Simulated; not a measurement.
# F8Sc2Li2, PBE: a self-consistent calculation at fixed positions

Program: an electronic-structure code (development build), plane waves with its own PAW datasets. The cell is strained, with displaced atoms. It was generated, and needn't be a real material.

## Input

Lengths are in Å, energies in eV and positions fractional. Keys for the starting density, mixing and convergence are left out.

```yaml
crystal:
  lattice:
    - [-0.023972, 5.023542, 0.024275]
    - [4.872495, -0.023972, -0.036989]
    - [2.461673, 2.475233, -4.960691]
  atoms:
    - { symbol: F, position: [0.13443, 0.36371, 0.874622] }
    - { symbol: F, position: [0.832127, 0.939059, 0.424619] }
    - { symbol: F, position: [0.502203, 0.768215, 0.874287] }
    - { symbol: F, position: [0.249425, 0.620652, 0.398192] }
    - { symbol: F, position: [0.87769, 0.678332, 0.099422] }
    - { symbol: F, position: [0.183017, 0.033004, 0.576306] }
    - { symbol: F, position: [0.535279, 0.250936, 0.083492] }
    - { symbol: F, position: [0.768332, 0.406931, 0.573566] }
    - { symbol: Sc, position: [0.874325, 0.620039, 0.750665] }
    - { symbol: Sc, position: [0.146432, 0.370396, 0.247683] }
    - { symbol: Li, position: [0.36623, 0.127249, 0.77359] }
    - { symbol: Li, position: [0.621297, 0.867196, 0.238636] }
kpoints:
  mp_grid: { grid: [4, 4, 4], shift: [0.0, 0.0, 0.5] }
magnetization:
  spin_polarized: false
scf:
  occupations: { method: fermi_dirac }
  lower_state_search: "off"
hamiltonian:
  pseudopotentials: { kind: paw }
  xc: pbe
basis:
  ecutwfc: 420
```

## Result

- Free energy: -11167.8459 eV per cell, -930.6538 eV per atom (its zero depends on the PAW datasets)
- Energy extrapolated to zero smearing: -11167.8459 eV per cell
- Valence electrons: 84
- k-points at the start of the run: 32
- Spin: not polarised

Electrons near each atom are the smooth valence density's integral over a sphere (radii in Å: F 0.96, Sc 1.40, Li 1.40). The spheres may overlap, only waves up to 11 Å⁻¹ are summed, and the values aren't ionic charges.

| Atom | Electrons |
|---|---|
| F 1 | 6.78 |
| F 2 | 6.76 |
| F 3 | 6.78 |
| F 4 | 6.79 |
| F 5 | 6.76 |
| F 6 | 6.76 |
| F 7 | 6.78 |
| F 8 | 6.78 |
| Sc 9 | 10.29 |
| Sc 10 | 9.90 |
| Li 11 | 4.01 |
| Li 12 | 4.32 |

Long-wave Fourier components of the smooth valence density, as its integral over the cell times exp(-iG·r), in electrons:

| h k l | d, Å | Re | Im |
|---|---|---|---|
| 0 0 1 | 4.954 | -1.90 | 1.23 |
| 1 0 0 | 4.498 | 10.2 | 0.10 |
| 1 0 1 | 4.463 | -12.8 | 0.89 |
| 0 1 1 | 4.398 | -9.86 | -1.80 |
| 0 1 0 | 4.346 | -12.2 | 2.58 |
| 1 -1 0 | 3.514 | 2.14 | -1.09 |
| 1 1 1 | 3.481 | 3.40 | 0.42 |
| 1 -1 -1 | 2.890 | -10.1 | 1.38 |
| 1 1 2 | 2.853 | 13.6 | 0.11 |
| 1 -1 1 | 2.843 | 10.0 | -0.96 |
| 1 1 0 | 2.842 | -17.5 | 1.11 |
| 1 0 -1 | 2.772 | -5.68 | 0.96 |
| 0 1 2 | 2.753 | -2.00 | -1.98 |
| 1 0 2 | 2.747 | 6.94 | 2.58 |

This state isn't known to be the ground state.
